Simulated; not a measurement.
# V4O10, PBE: a self-consistent calculation at fixed positions

Program: an electronic-structure code (development build), plane waves with its own PAW datasets. The cell is strained, with displaced atoms. It was generated, and needn't be a real material.

## Input

Lengths are in Å, energies in eV and positions fractional. Keys for the starting density, mixing and convergence are left out.

```yaml
crystal:
  lattice:
    - [11.4729054, 0.09397992, -0.17322482]
    - [0.03568208, 4.35331177, 0.02247553]
    - [-0.05358505, 0.01831169, 3.49351647]
  atoms:
    - { symbol: V, position: [0.15231555, 0.38978766, 0.00977905] }
    - { symbol: V, position: [0.35159419, 0.61163241, 0.50080299] }
    - { symbol: V, position: [0.8515083, 0.39137721, 0.99791017] }
    - { symbol: V, position: [0.64991879, 0.61142029, 0.50095942] }
    - { symbol: O, position: [0.14654947, 0.02769854, 0.02424062] }
    - { symbol: O, position: [0.35549085, 0.97013374, 0.53446681] }
    - { symbol: O, position: [0.85514716, 0.03070949, 0.02277079] }
    - { symbol: O, position: [0.64717379, 0.97172879, 0.52672451] }
    - { symbol: O, position: [0.32010189, 0.50588081, 0.01087759] }
    - { symbol: O, position: [0.1826288, 0.49330188, 0.50357608] }
    - { symbol: O, position: [0.67992404, 0.50218746, 0.00135452] }
    - { symbol: O, position: [0.81737982, 0.50517619, 0.51242168] }
    - { symbol: O, position: [0.00110614, 0.5011138, 0.00085252] }
    - { symbol: O, position: [0.50055813, 0.50420789, 0.5054793] }
kpoints:
  mp_grid: { grid: [2, 4, 5], shift: [0.0, 0.0, 0.5] }
magnetization:
  spin_polarized: false
scf:
  occupations: { method: gaussian, width: 0.0132 }
  lower_state_search: "off"
hamiltonian:
  pseudopotentials: { kind: paw }
  xc: pbe
basis:
  ecutwfc: 420
```

## Result

- Free energy: -17330.9168 eV per cell, -1237.9226 eV per atom (its zero depends on the PAW datasets)
- Energy extrapolated to zero smearing: -17330.9168 eV per cell
- Valence electrons: 112
- k-points at the start of the run: 22
- Spin: not polarised

Electrons near each atom are the smooth valence density's integral over a sphere (radii in Å: V 1.40, O 0.95). The spheres may overlap, only waves up to 11 Å⁻¹ are summed, and the values aren't ionic charges.

| Atom | Electrons |
|---|---|
| V 1 | 14.55 |
| V 2 | 14.66 |
| V 3 | 14.54 |
| V 4 | 14.64 |
| O 5 | 5.70 |
| O 6 | 5.72 |
| O 7 | 5.71 |
| O 8 | 5.71 |
| O 9 | 5.81 |
| O 10 | 5.81 |
| O 11 | 5.80 |
| O 12 | 5.81 |
| O 13 | 5.72 |
| O 14 | 5.75 |

Long-wave Fourier components of the smooth valence density, as its integral over the cell times exp(-iG·r), in electrons:

| h k l | d, Å | Re | Im |
|---|---|---|---|
| 1 0 0 | 11.468 | -0.33 | -0.11 |
| 2 0 0 | 5.734 | -22.5 | 0.18 |
| 0 1 0 | 4.353 | -41.5 | 0.59 |
| 1 1 0 | 4.092 | -0.15 | -17.1 |
| 1 -1 0 | 4.047 | 0.48 | 17.1 |
| 3 0 0 | 3.823 | 0.03 | 0.24 |
| 2 1 0 | 3.495 | 6.10 | 0.10 |
| 0 0 1 | 3.492 | 0.06 | 0.35 |
| 2 -1 0 | 3.439 | 6.74 | -0.20 |
| 1 0 -1 | 3.369 | 34.5 | 1.80 |
| 1 0 1 | 3.313 | 32.3 | -2.35 |
| 2 0 -1 | 3.024 | 0.80 | 0.03 |
| 2 0 1 | 2.943 | -0.80 | 0.15 |
| 3 1 0 | 2.896 | 0.74 | 22.4 |

This state isn't known to be the ground state.
